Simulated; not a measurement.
# ZnPr, r2SCAN: a self-consistent calculation at fixed positions

Program: an electronic-structure code (development build), plane waves with its own PAW datasets. The cell is a known structure type with other elements put in, at an estimated volume. It was generated, and needn't be a real material.

## Input

Lengths are in Å, energies in eV and positions fractional. Keys for the starting density, mixing and convergence are left out.

```yaml
crystal:
  lattice:
    - [3.59577, 0.0, 0.0]
    - [0.0, 3.59577, 0.0]
    - [0.0, 0.0, 3.59577]
  atoms:
    - { symbol: Zn, position: [0.0, 0.0, 0.0] }
    - { symbol: Pr, position: [0.5, 0.5, 0.5] }
kpoints:
  mp_grid: { grid: [5, 5, 5], shift: [0.5, 0.5, 0.5] }
magnetization:
  spin_polarized: false
scf:
  occupations: { method: fermi_dirac }
  lower_state_search: standard
hamiltonian:
  pseudopotentials: { kind: paw }
  xc: r2scan
basis:
  ecutwfc: 500
```

## Result

- Free energy: -10273.6141 eV per cell, -5136.8070 eV per atom (its zero depends on the PAW datasets)
- Energy extrapolated to zero smearing: -10273.4715 eV per cell
- Valence electrons: 25
- k-points at the start of the run: 63 (the crystal's symmetry wasn't imposed)
- Spin: not polarised

Electrons near each atom are the smooth valence density's integral over a sphere (radii in Å: Zn 1.40, Pr 1.40). The spheres may overlap, only waves up to 11 Å⁻¹ are summed, and the values aren't ionic charges.

| Atom | Electrons |
|---|---|
| Zn 1 | 11.27 |
| Pr 2 | 10.51 |

Long-wave Fourier components of the smooth valence density, as its integral over the cell times exp(-iG·r), in electrons:

| h k l | d, Å | Re | Im |
|---|---|---|---|
| 0 0 1 | 3.596 | 2.34 | 0.00 |
| 0 1 0 | 3.596 | 2.34 | 0.00 |
| 1 0 0 | 3.596 | 2.34 | 0.00 |
| 0 1 1 | 2.543 | 11.8 | 0.00 |
| 0 1 -1 | 2.543 | 11.8 | 0.00 |
| 1 0 1 | 2.543 | 11.8 | 0.00 |
| 1 0 -1 | 2.543 | 11.8 | 0.00 |
| 1 1 0 | 2.543 | 11.8 | 0.00 |
| 1 -1 0 | 2.543 | 11.8 | 0.00 |
| 1 1 1 | 2.076 | 3.72 | 0.00 |
| 1 1 -1 | 2.076 | 3.72 | 0.00 |
| 1 -1 1 | 2.076 | 3.72 | 0.00 |
| 1 -1 -1 | 2.076 | 3.72 | 0.00 |
| 0 0 2 | 1.798 | 7.47 | 0.00 |

This state isn't known to be the ground state.
